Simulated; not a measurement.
# Cs2Ni2Br6, r2SCAN: a self-consistent calculation at fixed positions

Program: an electronic-structure code (development build), plane waves with its own PAW datasets. The cell matches entry 1562944 of the Crystallography Open Database, at 1.001 times its volume per atom.

## Input

Lengths are in Å, energies in eV and positions fractional. Keys for the starting density, mixing and convergence are left out.

```yaml
crystal:
  lattice:
    - [7.434348, 0.0, 0.0]
    - [-3.717174, 6.438336, 0.0]
    - [0.0, 0.0, 6.204927]
  atoms:
    - { symbol: Cs, position: [0.3333, 0.6667, 0.75] }
    - { symbol: Cs, position: [0.6666, 0.3333, 0.25] }
    - { symbol: Ni, position: [0.0, 0.0, 0.0] }
    - { symbol: Ni, position: [0.0, 0.0, 0.5] }
    - { symbol: Br, position: [0.15752, 0.31504, 0.25] }
    - { symbol: Br, position: [0.84248, 0.15752, 0.75] }
    - { symbol: Br, position: [0.68496, 0.84248, 0.25] }
    - { symbol: Br, position: [0.84248, 0.68496, 0.75] }
    - { symbol: Br, position: [0.15752, 0.84248, 0.25] }
    - { symbol: Br, position: [0.31504, 0.15752, 0.75] }
kpoints:
  mp_grid: { grid: [3, 3, 3], shift: [0.0, 0.0, 0.0] }
magnetization:
  spin_polarized: false
scf:
  occupations: { method: fermi_dirac, width: 0.0133 }
  lower_state_search: "off"
hamiltonian:
  pseudopotentials: { kind: paw }
  xc: r2scan
basis:
  ecutwfc: 500
```

## Result

- Free energy: -39829.8633 eV per cell, -3982.9863 eV per atom (its zero depends on the PAW datasets)
- Energy extrapolated to zero smearing: -39829.8539 eV per cell
- Valence electrons: 96
- k-points at the start of the run: 8
- Spin: not polarised

Electrons near each atom are the smooth valence density's integral over a sphere (radii in Å: Cs 1.40, Ni 1.38, Br 1.40). The spheres may overlap, only waves up to 11 Å⁻¹ are summed, and the values aren't ionic charges.

| Atom | Electrons |
|---|---|
| Cs 1 | 6.67 |
| Cs 2 | 6.67 |
| Ni 3 | 17.29 |
| Ni 4 | 17.29 |
| Br 5 | 6.12 |
| Br 6 | 6.12 |
| Br 7 | 6.12 |
| Br 8 | 6.12 |
| Br 9 | 6.12 |
| Br 10 | 6.12 |

Long-wave Fourier components of the smooth valence density, as its integral over the cell times exp(-iG·r), in electrons:

| h k l | d, Å | Re | Im |
|---|---|---|---|
| 0 1 0 | 6.438 | 34.7 | 0.00 |
| 1 0 0 | 6.438 | 34.7 | 0.00 |
| 1 -1 0 | 6.438 | 34.7 | 0.00 |
| 0 1 1 | 4.468 | -1.95 | 0.00 |
| 0 1 -1 | 4.468 | 1.95 | 0.00 |
| 1 0 1 | 4.468 | 1.95 | 0.00 |
| 1 0 -1 | 4.468 | -1.95 | 0.00 |
| 1 -1 1 | 4.468 | -1.95 | 0.00 |
| 1 -1 -1 | 4.468 | 1.95 | 0.00 |
| 1 1 0 | 3.717 | 30.0 | 0.00 |
| 1 -2 0 | 3.717 | 30.0 | 0.00 |
| 2 -1 0 | 3.717 | 30.0 | 0.01 |
| 0 2 0 | 3.219 | 14.9 | 0.00 |
| 2 0 0 | 3.219 | 14.9 | 0.00 |

This state isn't known to be the ground state.
